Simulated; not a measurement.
# F6LiPb, PBE: a self-consistent calculation at fixed positions

Program: an electronic-structure code (development build), plane waves with its own PAW datasets. The cell is a known structure type with other elements put in, at an estimated volume. It was generated, and needn't be a real material.

## Input

Lengths are in Å, energies in eV and positions fractional. Keys for the starting density, mixing and convergence are left out.

```yaml
crystal:
  lattice:
    - [0.0, 4.081889, 4.081889]
    - [4.081889, 0.0, 4.081889]
    - [4.081889, 4.081889, 0.0]
  atoms:
    - { symbol: F, position: [0.75, 0.25, 0.25] }
    - { symbol: F, position: [0.25, 0.75, 0.25] }
    - { symbol: F, position: [0.25, 0.75, 0.75] }
    - { symbol: F, position: [0.75, 0.25, 0.75] }
    - { symbol: F, position: [0.25, 0.25, 0.75] }
    - { symbol: F, position: [0.75, 0.75, 0.25] }
    - { symbol: Li, position: [0.5, 0.5, 0.5] }
    - { symbol: Pb, position: [0.0, 0.0, 0.0] }
kpoints:
  mp_grid: { grid: [4, 4, 4], shift: [0.0, 0.0, 0.0] }
magnetization:
  spin_polarized: false
scf:
  occupations: { method: fermi_dirac, width: 0.0452 }
  lower_state_search: "off"
hamiltonian:
  pseudopotentials: { kind: paw }
  xc: pbe
basis:
  ecutwfc: 420
```

## Result

- Free energy: -16959.0374 eV per cell, -2119.8797 eV per atom (its zero depends on the PAW datasets)
- Energy extrapolated to zero smearing: -16958.9970 eV per cell
- Valence electrons: 59
- k-points at the start of the run: 8
- Spin: not polarised

Electrons near each atom are the smooth valence density's integral over a sphere (radii in Å: F 0.96, Li 1.40, Pb 1.40). The spheres may overlap, only waves up to 11 Å⁻¹ are summed, and the values aren't ionic charges.

| Atom | Electrons |
|---|---|
| F 1 | 6.64 |
| F 2 | 6.64 |
| F 3 | 6.64 |
| F 4 | 6.64 |
| F 5 | 6.64 |
| F 6 | 6.64 |
| Li 7 | 3.21 |
| Pb 8 | 12.37 |

Long-wave Fourier components of the smooth valence density, as its integral over the cell times exp(-iG·r), in electrons:

| h k l | d, Å | Re | Im |
|---|---|---|---|
| 0 0 1 | 4.713 | 7.92 | 0.00 |
| 0 1 0 | 4.713 | 7.92 | 0.00 |
| 1 0 0 | 4.713 | 7.92 | 0.00 |
| 1 1 1 | 4.713 | 7.92 | 0.00 |
| 0 1 1 | 4.082 | 23.7 | 0.00 |
| 1 0 1 | 4.082 | 23.7 | 0.00 |
| 1 1 0 | 4.082 | 23.7 | 0.00 |
| 0 1 -1 | 2.886 | -1.79 | 0.00 |
| 1 0 -1 | 2.886 | -1.79 | 0.00 |
| 1 1 2 | 2.886 | -1.79 | 0.00 |
| 1 2 1 | 2.886 | -1.79 | 0.00 |
| 1 -1 0 | 2.886 | -1.79 | 0.00 |
| 2 1 1 | 2.886 | -1.79 | 0.00 |
| 0 1 2 | 2.462 | 4.35 | 0.00 |

This state isn't known to be the ground state.
